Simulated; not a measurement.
# K4CdH2, PBE0: a self-consistent calculation at fixed positions

Program: an electronic-structure code (development build), plane waves with its own PAW datasets. The cell is a known structure type with other elements put in, then strained and with its atoms displaced. It was generated, and needn't be a real material.

## Input

Lengths are in Å, energies in eV and positions fractional. Keys for the starting density, mixing and convergence are left out.

```yaml
crystal:
  lattice:
    - [5.56319, 0.155559, -0.040389]
    - [-2.646877, 4.689457, -0.101431]
    - [-2.801075, 1.287415, 8.633707]
  atoms:
    - { symbol: K, position: [0.171298, 0.75251, 0.622936] }
    - { symbol: K, position: [0.787135, 0.201496, 0.357637] }
    - { symbol: K, position: [0.392788, 0.597741, 0.162488] }
    - { symbol: K, position: [0.655929, 0.39493, 0.821348] }
    - { symbol: Cd, position: [0.987281, 0.965728, 0.979309] }
    - { symbol: H, position: [0.11528, 0.933394, 0.287185] }
    - { symbol: H, position: [0.917664, 0.082425, 0.730734] }
kpoints:
  mp_grid: { grid: [3, 3, 1], shift: [0, 0, 0] }
magnetization:
  spin_polarized: false
scf:
  occupations: { method: methfessel_paxton, width: 0.0376 }
hamiltonian:
  pseudopotentials: { kind: paw }
  xc: pbe0
basis:
  ecutwfc: 420
```

## Result

The hybrid ran on the mesh above. Its free energy and density were then corrected to a 4×4×2 mesh, by adding the change that a PBE run showed between the two meshes.

- Free energy: -14443.3621 eV per cell, -2063.3374 eV per atom (its zero depends on the PAW datasets)
- Valence electrons: 58
- k-points at the start of the run: 5
- Spin: not polarised

Electrons near each atom are the smooth valence density's integral over a sphere (radii in Å: K 1.40, Cd 1.40, H 0.66). The spheres may overlap, only waves up to 11 Å⁻¹ are summed, and the values aren't ionic charges.

| Atom | Electrons |
|---|---|
| K 1 | 7.82 |
| K 2 | 7.81 |
| K 3 | 7.83 |
| K 4 | 7.85 |
| Cd 5 | 18.69 |
| H 6 | 0.55 |
| H 7 | 0.57 |

Long-wave Fourier components of the smooth valence density, as its integral over the cell times exp(-iG·r), in electrons:

| h k l | d, Å | Re | Im |
|---|---|---|---|
| 0 0 1 | 8.645 | 15.4 | 2.19 |
| 1 0 0 | 4.800 | 14.2 | 3.18 |
| 0 1 0 | 4.722 | 9.58 | 3.62 |
| 1 0 -1 | 4.657 | 9.36 | -2.55 |
| 1 -1 -1 | 4.599 | 9.79 | -2.09 |
| 1 -1 0 | 4.427 | 7.27 | -2.41 |
| 0 1 1 | 4.394 | 7.07 | 3.37 |
| 0 0 2 | 4.322 | 5.94 | 3.50 |
| 0 1 -1 | 3.932 | 10.9 | 2.35 |
| 1 0 1 | 3.850 | 7.43 | 5.65 |
| 1 -1 -2 | 3.772 | 9.28 | -3.99 |
| 1 0 -2 | 3.638 | 34.5 | -5.46 |
| 1 -1 1 | 3.502 | 34.2 | -0.75 |
| 0 1 2 | 3.421 | 32.0 | 11.1 |

This state isn't known to be the ground state.
